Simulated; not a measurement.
# B2Ir3Er, a composed functional: a self-consistent calculation at fixed positions

Program: an electronic-structure code (development build), plane waves with its own PAW datasets. The cell matches entry 1510668 of the Crystallography Open Database, at 1.036 times its volume per atom.

## Input

Lengths are in Å, energies in eV and positions fractional. Keys for the starting density, mixing and convergence are left out.

```yaml
crystal:
  lattice:
    - [5.473864, 0.0, 0.0]
    - [2.736932, -4.745736, 0.0]
    - [0.065719, 0.0, -3.137499]
  atoms:
    - { symbol: B, position: [0.333, 0.334, 0.0] }
    - { symbol: B, position: [0.667, 0.666, 0.0] }
    - { symbol: Ir, position: [0.5, 0.5, 0.5] }
    - { symbol: Ir, position: [0.0, 0.5, 0.5] }
    - { symbol: Ir, position: [0.5, 0.0, 0.5] }
    - { symbol: Er, position: [0.0, 0.0, 0.0] }
kpoints:
  mp_grid: { grid: [4, 4, 6], shift: [0.0, 0.5, 0.0] }
magnetization:
  spin_polarized: false
scf:
  occupations: { method: gaussian, width: 0.1372 }
  lower_state_search: "off"
hamiltonian:
  pseudopotentials: { kind: paw }
  xc: { exchange: rpw86, correlation: lda }
basis:
  ecutwfc: 420
```

## Result

- Free energy: -48865.5590 eV per cell, -8144.2598 eV per atom (its zero depends on the PAW datasets)
- Energy extrapolated to zero smearing: -48865.4547 eV per cell
- Valence electrons: 79
- k-points at the start of the run: 32
- Spin: not polarised

Electrons near each atom are the smooth valence density's integral over a sphere (radii in Å: B 1.15, Ir 1.40, Er 1.40). The spheres may overlap, only waves up to 11 Å⁻¹ are summed, and the values aren't ionic charges.

| Atom | Electrons |
|---|---|
| B 1 | 3.19 |
| B 2 | 3.19 |
| Ir 3 | 16.31 |
| Ir 4 | 16.31 |
| Ir 5 | 16.30 |
| Er 6 | 20.10 |

Long-wave Fourier components of the smooth valence density, as its integral over the cell times exp(-iG·r), in electrons:

| h k l | d, Å | Re | Im |
|---|---|---|---|
| 0 1 0 | 4.746 | 2.39 | 0.00 |
| 1 0 0 | 4.741 | 2.42 | 0.00 |
| 1 1 0 | 4.741 | 2.42 | 0.00 |
| 0 0 1 | 3.138 | -13.2 | 0.00 |
| 1 2 0 | 2.739 | 6.81 | 0.00 |
| 1 -1 0 | 2.739 | 6.81 | 0.00 |
| 2 1 0 | 2.736 | 6.81 | 0.00 |
| 1 0 1 | 2.639 | 20.8 | 0.00 |
| 1 1 1 | 2.639 | 20.8 | 0.00 |
| 0 1 1 | 2.617 | 20.7 | 0.00 |
| 0 1 -1 | 2.617 | 20.7 | 0.00 |
| 1 0 -1 | 2.595 | 20.5 | 0.00 |
| 1 1 -1 | 2.595 | 20.5 | 0.00 |
| 0 2 0 | 2.373 | 33.8 | 0.00 |

A later search on this cell and these settings reached a state 1.0 meV per atom lower, so the state above isn't the ground state.
